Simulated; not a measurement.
# Nb6In2, a composed functional: a self-consistent calculation at fixed positions

Program: an electronic-structure code (development build), plane waves with its own PAW datasets. The cell is disordered. It was generated, and needn't be a real material.

## Input

Lengths are in Å, energies in eV and positions fractional. Keys for the starting density, mixing and convergence are left out.

```yaml
crystal:
  lattice:
    - [5.182484, -0.171055, -0.236004]
    - [-0.459816, 4.94189, -0.216465]
    - [-0.37081, -0.185998, 6.164287]
  atoms:
    - { symbol: Nb, position: [0.289908, 0.686784, 0.732316] }
    - { symbol: Nb, position: [0.534389, 0.220374, 0.733381] }
    - { symbol: Nb, position: [0.120505, 0.566198, 0.134387] }
    - { symbol: Nb, position: [0.816205, 0.536367, 0.473579] }
    - { symbol: Nb, position: [0.731948, 0.121195, 0.137962] }
    - { symbol: Nb, position: [0.094093, 0.047464, 0.460249] }
    - { symbol: In, position: [0.615174, 0.600264, 0.067929] }
    - { symbol: In, position: [0.217246, 0.070878, 0.032329] }
kpoints:
  mp_grid: { grid: [4, 4, 3], shift: [0.5, 0.0, 0.0] }
magnetization:
  spin_polarized: false
scf:
  occupations: { method: fermi_dirac }
  lower_state_search: "off"
hamiltonian:
  pseudopotentials: { kind: paw }
  xc: { exchange: pbe, correlation: pbe }
basis:
  ecutwfc: 420
```

## Result

- Free energy: -38500.5204 eV per cell, -4812.5650 eV per atom (its zero depends on the PAW datasets)
- Energy extrapolated to zero smearing: -38500.3832 eV per cell
- Valence electrons: 104
- k-points at the start of the run: 24
- Spin: not polarised

Electrons near each atom are the smooth valence density's integral over a sphere (radii in Å: Nb 1.40, In 1.40). The spheres may overlap, only waves up to 11 Å⁻¹ are summed, and the values aren't ionic charges.

| Atom | Electrons |
|---|---|
| Nb 1 | 11.58 |
| Nb 2 | 11.63 |
| Nb 3 | 11.65 |
| Nb 4 | 11.51 |
| Nb 5 | 11.78 |
| Nb 6 | 11.45 |
| In 7 | 12.24 |
| In 8 | 12.13 |

Long-wave Fourier components of the smooth valence density, as its integral over the cell times exp(-iG·r), in electrons:

| h k l | d, Å | Re | Im |
|---|---|---|---|
| 0 0 1 | 6.124 | 11.8 | -6.16 |
| 1 0 0 | 5.118 | 0.68 | -4.27 |
| 0 1 0 | 4.914 | -3.16 | -2.51 |
| 1 0 -1 | 4.167 | -20.6 | 11.0 |
| 0 1 -1 | 3.995 | 0.98 | -0.16 |
| 1 -1 0 | 3.803 | -3.77 | -13.3 |
| 1 0 1 | 3.724 | -0.65 | -17.9 |
| 0 1 1 | 3.688 | 0.37 | 0.21 |
| 1 1 0 | 3.333 | 9.44 | -6.29 |
| 1 -1 -1 | 3.262 | -5.25 | 12.2 |
| 1 -1 1 | 3.200 | 3.76 | 2.15 |
| 1 1 -1 | 3.101 | 5.74 | -1.60 |
| 0 0 2 | 3.062 | 9.22 | -19.9 |
| 1 1 1 | 2.780 | -5.49 | 7.33 |

This state isn't known to be the ground state.
